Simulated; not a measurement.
# F4Se4Zn6, PBE: a self-consistent calculation at fixed positions

Program: an electronic-structure code (development build), plane waves with its own PAW datasets. The cell is a known structure type with other elements put in, then strained and with its atoms displaced. It was generated, and needn't be a real material.

## Input

Lengths are in Å, energies in eV and positions fractional. Keys for the starting density, mixing and convergence are left out.

```yaml
crystal:
  lattice:
    - [-3.822935, 3.846352, 3.821798]
    - [3.82778, -3.890526, 3.870815]
    - [3.85805, 3.925641, -3.865971]
  atoms:
    - { symbol: F, position: [0.080789, 0.082164, 0.076322] }
    - { symbol: F, position: [0.50702, 0.009321, 0.41795] }
    - { symbol: F, position: [0.398354, 0.481117, 0.985391] }
    - { symbol: F, position: [0.008556, 0.425565, 0.516994] }
    - { symbol: Se, position: [0.552888, 0.570811, 0.582047] }
    - { symbol: Se, position: [0.503716, 0.991635, 0.923408] }
    - { symbol: Se, position: [0.914991, 0.501989, 0.986583] }
    - { symbol: Se, position: [0.982311, 0.904163, 0.47421] }
    - { symbol: Zn, position: [0.251101, 0.588587, 0.331694] }
    - { symbol: Zn, position: [0.749272, 0.916338, 0.169514] }
    - { symbol: Zn, position: [0.327903, 0.245864, 0.579345] }
    - { symbol: Zn, position: [0.165072, 0.768279, 0.906614] }
    - { symbol: Zn, position: [0.590018, 0.342939, 0.253767] }
    - { symbol: Zn, position: [0.903405, 0.172212, 0.749857] }
kpoints:
  mp_grid: { grid: [4, 4, 4], shift: [0.5, 0.5, 0.0] }
magnetization:
  spin_polarized: false
scf:
  occupations: { method: fermi_dirac }
  lower_state_search: "off"
hamiltonian:
  pseudopotentials: { kind: paw }
  xc: pbe
basis:
  ecutwfc: 420
```

## Result

- Free energy: -45027.3733 eV per cell, -3216.2409 eV per atom (its zero depends on the PAW datasets)
- Energy extrapolated to zero smearing: -45027.3733 eV per cell
- Valence electrons: 164
- k-points at the start of the run: 32
- Spin: not polarised

Electrons near each atom are the smooth valence density's integral over a sphere (radii in Å: F 0.96, Se 1.40, Zn 1.40). The spheres may overlap, only waves up to 11 Å⁻¹ are summed, and the values aren't ionic charges.

| Atom | Electrons |
|---|---|
| F 1 | 6.63 |
| F 2 | 6.63 |
| F 3 | 6.63 |
| F 4 | 6.64 |
| Se 5 | 15.35 |
| Se 6 | 15.36 |
| Se 7 | 15.29 |
| Se 8 | 15.29 |
| Zn 9 | 11.21 |
| Zn 10 | 11.39 |
| Zn 11 | 11.33 |
| Zn 12 | 11.31 |
| Zn 13 | 11.12 |
| Zn 14 | 11.22 |

Long-wave Fourier components of the smooth valence density, as its integral over the cell times exp(-iG·r), in electrons:

| h k l | d, Å | Re | Im |
|---|---|---|---|
| 0 1 -1 | 5.498 | 0.56 | 3.92 |
| 0 0 1 | 5.490 | -0.29 | -0.15 |
| 0 1 0 | 5.441 | -0.48 | 0.20 |
| 1 -1 0 | 5.440 | -0.19 | 1.75 |
| 1 0 0 | 5.436 | -0.75 | -0.31 |
| 1 0 -1 | 5.433 | -0.02 | 1.20 |
| 1 -1 1 | 3.886 | -32.5 | -4.93 |
| 1 1 -1 | 3.846 | -33.5 | -3.92 |
| 1 -1 -1 | 3.843 | -29.5 | 2.21 |
| 0 1 -2 | 3.183 | 11.0 | 5.08 |
| 1 -2 1 | 3.164 | -8.23 | -8.84 |
| 1 1 -2 | 3.160 | -9.12 | -8.80 |
| 1 0 1 | 3.160 | 8.88 | 8.75 |
| 1 0 -2 | 3.158 | -5.64 | -14.1 |

This state isn't known to be the ground state.
